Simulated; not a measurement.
# CsTa3O10Ca2, r2SCAN: a self-consistent calculation at fixed positions

Program: an electronic-structure code (development build), plane waves with its own PAW datasets. The cell is strained, with displaced atoms. It was generated, and needn't be a real material.

## Input

Lengths are in Å, energies in eV and positions fractional. Keys for the starting density, mixing and convergence are left out.

```yaml
crystal:
  lattice:
    - [3.86919636, 0.0218731, 0.02379956]
    - [0.0218731, 3.92534028, 0.04077856]
    - [0.09390664, 0.1609012, 15.2801214]
  atoms:
    - { symbol: Cs, position: [0.5093803, 0.51739246, 0.5021878] }
    - { symbol: Ta, position: [0.97713104, 0.02554633, 0.99581276] }
    - { symbol: Ta, position: [0.03144768, 0.00066874, 0.29117784] }
    - { symbol: Ta, position: [0.0206626, 0.00575757, 0.72204623] }
    - { symbol: O, position: [0.99045341, 0.5018723, 0.25687508] }
    - { symbol: O, position: [0.48930354, 0.01868109, 0.25731484] }
    - { symbol: O, position: [0.00095277, 0.47746751, 0.74527584] }
    - { symbol: O, position: [0.47683032, 0.03975474, 0.74811767] }
    - { symbol: O, position: [0.99711432, 0.02704029, 0.12766883] }
    - { symbol: O, position: [0.97117535, 0.99458506, 0.87862538] }
    - { symbol: O, position: [0.01880796, 0.97319654, 0.38665862] }
    - { symbol: O, position: [0.01170476, 0.01183946, 0.61232615] }
    - { symbol: Ca, position: [0.51842952, 0.51001942, 0.14698811] }
    - { symbol: Ca, position: [0.51800406, 0.49746414, 0.85394784] }
    - { symbol: O, position: [0.99604289, 0.52779261, 0.00580254] }
    - { symbol: O, position: [0.52948066, 0.01043347, 0.00053196] }
kpoints:
  mp_grid: { grid: [5, 5, 2], shift: [0.5, 0.5, 0.5] }
magnetization:
  spin_polarized: false
scf:
  occupations: { method: gaussian, width: 0.0114 }
  lower_state_search: "off"
hamiltonian:
  pseudopotentials: { kind: paw }
  xc: r2scan
total_charge: -1
basis:
  ecutwfc: 500
```

## Result

- Free energy: -44854.2802 eV per cell, -2803.3925 eV per atom (its zero depends on the PAW datasets)
- Energy extrapolated to zero smearing: -44854.2797 eV per cell
- Valence electrons: 129
- k-points at the start of the run: 25
- Spin: not polarised

Electrons near each atom are the smooth valence density's integral over a sphere (radii in Å: Cs 1.40, Ta 1.40, O 0.95, Ca 1.40). The spheres may overlap, only waves up to 11 Å⁻¹ are summed, and the values aren't ionic charges.

| Atom | Electrons |
|---|---|
| Cs 1 | 6.72 |
| Ta 2 | 12.84 |
| Ta 3 | 13.67 |
| Ta 4 | 12.79 |
| O 5 | 5.81 |
| O 6 | 5.87 |
| O 7 | 5.86 |
| O 8 | 5.91 |
| O 9 | 5.75 |
| O 10 | 5.89 |
| O 11 | 6.38 |
| O 12 | 5.92 |
| Ca 13 | 8.34 |
| Ca 14 | 8.39 |
| O 15 | 5.86 |
| O 16 | 5.97 |

Long-wave Fourier components of the smooth valence density, as its integral over the cell times exp(-iG·r), in electrons:

| h k l | d, Å | Re | Im |
|---|---|---|---|
| 0 0 1 | 15.277 | 20.9 | 0.17 |
| 0 0 2 | 7.638 | -16.4 | 2.05 |
| 0 0 3 | 5.092 | 12.6 | -0.48 |
| 0 1 0 | 3.925 | 27.4 | -3.10 |
| 1 0 0 | 3.869 | 27.4 | 0.61 |
| 0 1 1 | 3.820 | 2.78 | -1.47 |
| 0 0 4 | 3.819 | 22.1 | -2.13 |
| 0 1 -1 | 3.782 | -1.76 | -2.05 |
| 1 0 1 | 3.761 | -0.06 | 4.99 |
| 1 0 -1 | 3.740 | 0.92 | 4.93 |
| 0 1 2 | 3.521 | -6.66 | 4.61 |
| 1 0 2 | 3.468 | -5.09 | 5.69 |
| 0 1 -2 | 3.462 | -3.10 | 0.43 |
| 1 0 -2 | 3.435 | -4.54 | 3.98 |

This state isn't known to be the ground state.
